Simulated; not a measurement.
# KCrF6Cs2, r2SCAN: a self-consistent calculation at fixed positions

Program: an electronic-structure code (development build), plane waves with its own PAW datasets. The cell matches entry 1532263 of the Crystallography Open Database, at 0.980 times its volume per atom.

## Input

Lengths are in Å, energies in eV and positions fractional. Keys for the starting density, mixing and convergence are left out.

```yaml
crystal:
  lattice:
    - [0.0, 4.472138, 4.472138]
    - [4.472138, 0.0, 4.472138]
    - [4.472138, 4.472138, 0.0]
  atoms:
    - { symbol: K, position: [0.5, 0.5, 0.5] }
    - { symbol: Cr, position: [0.0, 0.0, 0.0] }
    - { symbol: F, position: [0.785, 0.215, 0.215] }
    - { symbol: F, position: [0.215, 0.785, 0.215] }
    - { symbol: F, position: [0.215, 0.785, 0.785] }
    - { symbol: F, position: [0.785, 0.215, 0.785] }
    - { symbol: F, position: [0.215, 0.215, 0.785] }
    - { symbol: F, position: [0.785, 0.785, 0.215] }
    - { symbol: Cs, position: [0.25, 0.25, 0.25] }
    - { symbol: Cs, position: [0.75, 0.75, 0.75] }
kpoints:
  mp_grid: { grid: [4, 4, 4], shift: [0.0, 0.0, 0.0] }
magnetization:
  spin_polarized: false
scf:
  occupations: { method: gaussian, width: 0.0128 }
  lower_state_search: "off"
hamiltonian:
  pseudopotentials: { kind: paw }
  xc: r2scan
total_charge: 1
basis:
  ecutwfc: 500
```

## Result

- Free energy: -21172.3634 eV per cell, -2117.2363 eV per atom (its zero depends on the PAW datasets)
- Energy extrapolated to zero smearing: -21172.3603 eV per cell
- Valence electrons: 82
- k-points at the start of the run: 8
- Spin: not polarised

Electrons near each atom are the smooth valence density's integral over a sphere (radii in Å: K 1.40, Cr 1.40, F 0.96, Cs 1.40). The spheres may overlap, only waves up to 11 Å⁻¹ are summed, and the values aren't ionic charges.

| Atom | Electrons |
|---|---|
| K 1 | 7.87 |
| Cr 2 | 14.00 |
| F 3 | 6.69 |
| F 4 | 6.69 |
| F 5 | 6.69 |
| F 6 | 6.69 |
| F 7 | 6.69 |
| F 8 | 6.69 |
| Cs 9 | 6.66 |
| Cs 10 | 6.66 |

Long-wave Fourier components of the smooth valence density, as its integral over the cell times exp(-iG·r), in electrons:

| h k l | d, Å | Re | Im |
|---|---|---|---|
| 0 0 1 | 5.164 | 13.1 | 0.00 |
| 0 1 0 | 5.164 | 13.1 | 0.00 |
| 1 0 0 | 5.164 | 13.1 | 0.00 |
| 1 1 1 | 5.164 | 13.1 | 0.00 |
| 0 1 1 | 4.472 | 21.0 | 0.00 |
| 1 0 1 | 4.472 | 21.0 | 0.00 |
| 1 1 0 | 4.472 | 21.0 | 0.00 |
| 0 1 -1 | 3.162 | 12.1 | 0.00 |
| 1 0 -1 | 3.162 | 12.1 | 0.00 |
| 1 1 2 | 3.162 | 12.1 | 0.00 |
| 1 -1 0 | 3.162 | 12.1 | 0.00 |
| 1 2 1 | 3.162 | 12.1 | 0.00 |
| 2 1 1 | 3.162 | 12.1 | 0.00 |
| 0 1 2 | 2.697 | 2.04 | 0.00 |

This state isn't known to be the ground state.
